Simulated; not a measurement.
# SnMnF6, r2SCAN +U: a self-consistent calculation at fixed positions

Program: an electronic-structure code (development build), plane waves with its own PAW datasets. The cell matches entry 1537431 of the Crystallography Open Database, at 1.049 times its volume per atom.

## Input

Lengths are in Å, energies in eV and positions fractional. Keys for the starting density, mixing and convergence are left out.

```yaml
crystal:
  lattice:
    - [2.7484443, 1.58681254, 4.7876782]
    - [-2.7484443, 1.58681254, 4.7876782]
    - [0.0, -3.17362507, 4.7876782]
  atoms:
    - { symbol: Sn, position: [0.0, 0.0, 0.0] }
    - { symbol: Mn, position: [0.5, 0.5, 0.5] }
    - { symbol: F, position: [0.421, 0.809, 0.019] }
    - { symbol: F, position: [0.019, 0.421, 0.809] }
    - { symbol: F, position: [0.809, 0.019, 0.421] }
    - { symbol: F, position: [0.579, 0.191, 0.981] }
    - { symbol: F, position: [0.981, 0.579, 0.191] }
    - { symbol: F, position: [0.191, 0.981, 0.579] }
kpoints:
  mp_grid: { grid: [4, 4, 4], shift: [0.0, 0.0, 0.0] }
magnetization:
  spin_polarized: true
scf:
  occupations: { method: cold, width: 0.0548 }
hamiltonian:
  pseudopotentials: { kind: paw }
  xc: r2scan
  hubbard:
    projectors: all-electron-ortho-atomic
    sites: [{ species: Mn, l: d, u_eff: 6.71 }]
basis:
  ecutwfc: 500
```

## Result

- Free energy: -14803.2493 eV per cell, -1850.4062 eV per atom (its zero depends on the PAW datasets)
- Energy extrapolated to zero smearing: -14803.2493 eV per cell
- Valence electrons: 71
- k-points at the start of the run: 14
- Spin: collinear
- Total spin moment of the cell: about 5.0 μB

Electrons near each atom are the smooth valence density's integral over a sphere (radii in Å: Sn 1.40, Mn 1.40, F 0.96). The spheres may overlap, only waves up to 11 Å⁻¹ are summed, and the values aren't ionic charges. The spin moments are the program's own, from other spheres that don't overlap.

| Atom | Electrons | Spin moment, μB |
|---|---|---|
| Sn 1 | 12.21 | 0.00 |
| Mn 2 | 13.21 | 4.63 |
| F 3 | 6.69 | 0.00 |
| F 4 | 6.69 | 0.00 |
| F 5 | 6.69 | 0.00 |
| F 6 | 6.69 | 0.00 |
| F 7 | 6.69 | 0.00 |
| F 8 | 6.69 | 0.00 |

Eigenvalues of the Hubbard occupation matrices (spin up; spin down):

- Mn 2 3d: 1.00 1.00 1.00 1.00 1.00; 0.01 0.01 0.01 0.02 0.02

Long-wave Fourier components of the smooth valence density, as its integral over the cell times exp(-iG·r), in electrons:

| h k l | d, Å | Re | Im |
|---|---|---|---|
| 1 1 1 | 4.788 | -1.50 | 0.00 |
| 1 0 0 | 4.519 | 4.30 | 0.00 |
| 0 1 0 | 4.519 | 4.30 | 0.00 |
| 0 0 1 | 4.519 | 4.30 | 0.00 |
| 1 1 0 | 3.968 | 16.9 | 0.00 |
| 1 0 1 | 3.968 | 16.9 | 0.00 |
| 0 1 1 | 3.968 | 16.9 | 0.00 |
| 2 1 1 | 2.867 | 21.3 | 0.00 |
| 1 2 1 | 2.867 | 21.3 | 0.00 |
| 1 1 2 | 2.867 | 21.3 | 0.00 |
| 1 0 -1 | 2.748 | 3.25 | 0.00 |
| 1 -1 0 | 2.748 | 3.25 | 0.00 |
| 0 1 -1 | 2.748 | 3.25 | 0.00 |
| 2 1 2 | 2.459 | -7.06 | 0.00 |

This state isn't known to be the ground state.
